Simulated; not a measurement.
# Ge4Ta2, PBE: a self-consistent calculation at fixed positions

Program: an electronic-structure code (development build), plane waves with its own PAW datasets. The cell is a known structure type with other elements put in, then strained and with its atoms displaced. It was generated, and needn't be a real material.

## Input

Lengths are in Å, energies in eV and positions fractional. Keys for the starting density, mixing and convergence are left out.

```yaml
crystal:
  lattice:
    - [3.703612, 0.00445, 0.140092]
    - [1.843012, -7.46436, 0.008678]
    - [-0.139031, -0.030822, -3.606464]
  atoms:
    - { symbol: Ge, position: [0.75684, 0.491758, 0.766932] }
    - { symbol: Ge, position: [0.243437, 0.502591, 0.248214] }
    - { symbol: Ta, position: [0.110232, 0.793771, 0.73981] }
    - { symbol: Ta, position: [0.904339, 0.214133, 0.244482] }
    - { symbol: Ge, position: [0.42355, 0.126926, 0.735695] }
    - { symbol: Ge, position: [0.569973, 0.882011, 0.250101] }
kpoints:
  mp_grid: { grid: [5, 3, 5], shift: [0.0, 0.5, 0.0] }
magnetization:
  spin_polarized: false
scf:
  occupations: { method: methfessel_paxton, width: 0.1682 }
  lower_state_search: "off"
hamiltonian:
  pseudopotentials: { kind: paw }
  xc: pbe
basis:
  ecutwfc: 420
```

## Result

- Free energy: -37043.9437 eV per cell, -6173.9906 eV per atom (its zero depends on the PAW datasets)
- Energy extrapolated to zero smearing: -37043.9438 eV per cell
- Valence electrons: 82
- k-points at the start of the run: 38
- Spin: not polarised

Electrons near each atom are the smooth valence density's integral over a sphere (radii in Å: Ge 1.40, Ta 1.40). The spheres may overlap, only waves up to 11 Å⁻¹ are summed, and the values aren't ionic charges.

| Atom | Electrons |
|---|---|
| Ge 1 | 13.27 |
| Ge 2 | 13.25 |
| Ta 3 | 11.20 |
| Ta 4 | 11.29 |
| Ge 5 | 13.37 |
| Ge 6 | 13.33 |

Long-wave Fourier components of the smooth valence density, as its integral over the cell times exp(-iG·r), in electrons:

| h k l | d, Å | Re | Im |
|---|---|---|---|
| 0 1 0 | 7.466 | -1.66 | -1.13 |
| 0 2 0 | 3.733 | 7.82 | 1.45 |
| 0 0 1 | 3.598 | 0.04 | -0.13 |
| 1 0 0 | 3.588 | -5.50 | -0.97 |
| 1 1 0 | 3.586 | -8.06 | -0.75 |
| 0 1 1 | 3.263 | -1.06 | -0.11 |
| 0 1 -1 | 3.220 | -2.84 | -0.08 |
| 1 -1 0 | 2.969 | -12.9 | -0.17 |
| 1 2 0 | 2.965 | -14.9 | 0.82 |
| 1 0 -1 | 2.646 | 3.87 | 1.69 |
| 1 1 -1 | 2.634 | -4.88 | -2.29 |
| 0 2 1 | 2.612 | 12.6 | -0.17 |
| 0 2 -1 | 2.569 | -10.2 | 1.44 |
| 0 3 0 | 2.489 | -35.5 | 0.59 |

This state isn't known to be the ground state.
